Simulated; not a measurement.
# PbPd3, PBE: a self-consistent calculation at fixed positions

Program: an electronic-structure code (development build), plane waves with its own PAW datasets. The cell is a known structure type with other elements put in, at an estimated volume. It was generated, and needn't be a real material.

## Input

Lengths are in Å, energies in eV and positions fractional. Keys for the starting density, mixing and convergence are left out.

```yaml
crystal:
  lattice:
    - [3.94095991, 0.0, 0.0]
    - [0.0, 3.94095991, 0.0]
    - [0.0, 0.0, 3.94095991]
  atoms:
    - { symbol: Pb, position: [0.0, 0.0, 0.0] }
    - { symbol: Pd, position: [0.0, 0.5, 0.5], spin: 1, spin_axis: [1.0, 0.0, 0.0] }
    - { symbol: Pd, position: [0.5, 0.0, 0.5], spin: 1, spin_axis: [1.0, 0.0, 0.0] }
    - { symbol: Pd, position: [0.5, 0.5, 0.0], spin: 1, spin_axis: [1.0, 0.0, 0.0] }
kpoints:
  mp_grid: { grid: [5, 5, 5], shift: [0.0, 0.0, 0.0] }
magnetization:
  noncollinear: true
  spin_orbit: false
  spin_spiral: { q: [0.313, -0.025, 0.229] }
scf:
  occupations: { method: fermi_dirac }
hamiltonian:
  pseudopotentials: { kind: paw }
  xc: pbe
basis:
  ecutwfc: 420
```

## Result

- Free energy: -32825.5942 eV per cell, -8206.3985 eV per atom (its zero depends on the PAW datasets)
- Energy extrapolated to zero smearing: -32825.5814 eV per cell
- Valence electrons: 68
- k-points at the start of the run: 63
- Spin: spinor wavefunctions, with every site's spin moment under 0.01 μB

Electrons near each atom are the smooth valence density's integral over a sphere (radii in Å: Pb 1.40, Pd 1.40). The spheres may overlap, only waves up to 11 Å⁻¹ are summed, and the values aren't ionic charges.

| Atom | Electrons |
|---|---|
| Pb 1 | 12.31 |
| Pd 2 | 17.51 |
| Pd 3 | 17.51 |
| Pd 4 | 17.51 |

Long-wave Fourier components of the smooth valence density, as its integral over the cell times exp(-iG·r), in electrons:

| h k l | d, Å | Re | Im |
|---|---|---|---|
| 0 0 1 | 3.941 | -4.46 | 0.00 |
| 0 1 0 | 3.941 | -4.46 | 0.00 |
| 1 0 0 | 3.941 | -4.46 | 0.00 |
| 0 1 1 | 2.787 | -4.06 | 0.00 |
| 0 1 -1 | 2.787 | -4.06 | 0.00 |
| 1 0 1 | 2.787 | -4.06 | 0.00 |
| 1 0 -1 | 2.787 | -4.06 | 0.00 |
| 1 1 0 | 2.787 | -4.06 | 0.00 |
| 1 -1 0 | 2.787 | -4.06 | 0.00 |
| 1 1 1 | 2.275 | 31.8 | 0.00 |
| 1 1 -1 | 2.275 | 31.8 | 0.00 |
| 1 -1 1 | 2.275 | 31.8 | 0.00 |
| 1 -1 -1 | 2.275 | 31.8 | 0.00 |
| 0 0 2 | 1.970 | 25.9 | 0.00 |

This state isn't known to be the ground state.
